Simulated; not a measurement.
# Br8Pa2, PBE: a self-consistent calculation at fixed positions

Program: an electronic-structure code (development build), plane waves with its own PAW datasets. The cell matches entry 1527192 of the Crystallography Open Database, at 1.042 times its volume per atom.

## Input

Lengths are in Å, energies in eV and positions fractional. Keys for the starting density, mixing and convergence are left out.

```yaml
crystal:
  lattice:
    - [-4.472925, 4.472925, 4.033439]
    - [4.472925, -4.472925, 4.033439]
    - [4.472925, 4.472925, -4.033439]
  atoms:
    - { symbol: Br, position: [0.361, 0.804, 0.557] }
    - { symbol: Br, position: [0.804, 0.747, 0.443] }
    - { symbol: Br, position: [0.747, 0.804, 0.943] }
    - { symbol: Br, position: [0.804, 0.361, 0.057] }
    - { symbol: Br, position: [0.639, 0.196, 0.443] }
    - { symbol: Br, position: [0.196, 0.639, 0.943] }
    - { symbol: Br, position: [0.253, 0.196, 0.057] }
    - { symbol: Br, position: [0.196, 0.253, 0.557] }
    - { symbol: Pa, position: [0.125, 0.875, 0.25] }
    - { symbol: Pa, position: [0.875, 0.125, 0.75] }
kpoints:
  mp_grid: { grid: [3, 3, 3], shift: [0.0, 0.0, 0.0] }
magnetization:
  spin_polarized: false
scf:
  occupations: { method: fermi_dirac }
  lower_state_search: "off"
hamiltonian:
  pseudopotentials: { kind: paw }
  xc: pbe
basis:
  ecutwfc: 420
```

## Result

- Free energy: -49575.3677 eV per cell, -4957.5368 eV per atom (its zero depends on the PAW datasets)
- Energy extrapolated to zero smearing: -49575.0641 eV per cell
- Valence electrons: 82
- k-points at the start of the run: 6
- Spin: not polarised

Electrons near each atom are the smooth valence density's integral over a sphere (radii in Å: Br 1.40, Pa 1.40). The spheres may overlap, only waves up to 11 Å⁻¹ are summed, and the values aren't ionic charges.

| Atom | Electrons |
|---|---|
| Br 1 | 6.11 |
| Br 2 | 6.11 |
| Br 3 | 6.11 |
| Br 4 | 6.11 |
| Br 5 | 6.11 |
| Br 6 | 6.11 |
| Br 7 | 6.11 |
| Br 8 | 6.11 |
| Pa 9 | 9.62 |
| Pa 10 | 9.62 |

Long-wave Fourier components of the smooth valence density, as its integral over the cell times exp(-iG·r), in electrons:

| h k l | d, Å | Re | Im |
|---|---|---|---|
| 0 1 0 | 5.991 | 13.6 | 0.00 |
| 0 1 -1 | 5.991 | -13.6 | 0.00 |
| 1 0 0 | 5.991 | 13.6 | 0.00 |
| 1 0 -1 | 5.991 | 13.6 | 0.00 |
| 1 -1 1 | 4.473 | -19.9 | 0.00 |
| 1 -1 -1 | 4.473 | 19.9 | 0.00 |
| 0 1 1 | 3.584 | -0.12 | 0.00 |
| 0 1 -2 | 3.584 | 0.12 | 0.00 |
| 1 0 1 | 3.584 | 0.12 | 0.00 |
| 1 0 -2 | 3.584 | 0.12 | 0.00 |
| 1 -2 0 | 3.584 | 0.12 | 0.00 |
| 1 -2 1 | 3.584 | 0.12 | 0.00 |
| 2 -1 0 | 3.584 | 0.12 | 0.00 |
| 2 -1 -1 | 3.584 | -0.12 | 0.00 |

This state isn't known to be the ground state.
